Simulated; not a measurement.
# Si4O2, a composed functional: a self-consistent calculation at fixed positions

Program: an electronic-structure code (development build), plane waves with its own PAW datasets. The cell is a known structure type with other elements put in, then strained and with its atoms displaced. It was generated, and needn't be a real material.

## Input

Lengths are in Å, energies in eV and positions fractional. Keys for the starting density, mixing and convergence are left out.

```yaml
crystal:
  lattice:
    - [3.589189, -0.001333, 0.001692]
    - [-1.795749, 3.10086, 0.001088]
    - [0.004145, 0.005469, 8.78077]
  atoms:
    - { symbol: Si, position: [0.049396, 0.998145, 0.394944] }
    - { symbol: Si, position: [0.970388, 0.99088, 0.614897] }
    - { symbol: Si, position: [0.689716, 0.328004, 0.021583] }
    - { symbol: Si, position: [0.368833, 0.666797, 0.980367] }
    - { symbol: O, position: [0.706459, 0.342164, 0.309478] }
    - { symbol: O, position: [0.34972, 0.634512, 0.681978] }
kpoints:
  mp_grid: { grid: [4, 4, 1], shift: [0, 0, 0] }
magnetization:
  spin_polarized: false
scf:
  occupations: { method: fermi_dirac }
hamiltonian:
  pseudopotentials: { kind: paw }
  xc:
    exchange: hjs_pbesol
    correlation: pbesol
    exx: { coeff: 0.178, omega: 0.186 }
basis:
  ecutwfc: 420
```

## Result

The hybrid ran on the mesh above. Its free energy and density were then corrected to a 6×6×2 mesh, by adding the change that a PBEsol run showed between the two meshes.

- Free energy: -3615.7887 eV per cell, -602.6315 eV per atom (its zero depends on the PAW datasets)
- Valence electrons: 28
- k-points at the start of the run: 10
- Spin: not polarised

Electrons near each atom are the smooth valence density's integral over a sphere (radii in Å: Si 1.40, O 0.95). The spheres may overlap, only waves up to 11 Å⁻¹ are summed, and the values aren't ionic charges.

| Atom | Electrons |
|---|---|
| Si 1 | 3.33 |
| Si 2 | 3.48 |
| Si 3 | 3.94 |
| Si 4 | 3.95 |
| O 5 | 5.46 |
| O 6 | 5.50 |

Long-wave Fourier components of the smooth valence density, as its integral over the cell times exp(-iG·r), in electrons:

| h k l | d, Å | Re | Im |
|---|---|---|---|
| 0 0 1 | 8.781 | -2.88 | 0.00 |
| 0 0 2 | 4.390 | -2.03 | -0.50 |
| 1 -1 0 | 3.107 | -3.01 | 1.04 |
| 1 0 0 | 3.105 | -3.05 | 0.78 |
| 0 1 0 | 3.100 | -4.47 | -0.33 |
| 1 -1 1 | 2.929 | -8.23 | 1.70 |
| 1 -1 -1 | 2.929 | 6.33 | -2.13 |
| 1 0 1 | 2.929 | 5.98 | -0.96 |
| 0 0 3 | 2.927 | 10.5 | 0.56 |
| 1 0 -1 | 2.926 | -8.07 | 1.42 |
| 0 1 1 | 2.925 | -6.96 | -0.45 |
| 0 1 -1 | 2.922 | 6.13 | 0.28 |
| 1 0 2 | 2.537 | -2.54 | 0.36 |
| 1 -1 2 | 2.537 | 7.06 | -1.38 |

This state isn't known to be the ground state.
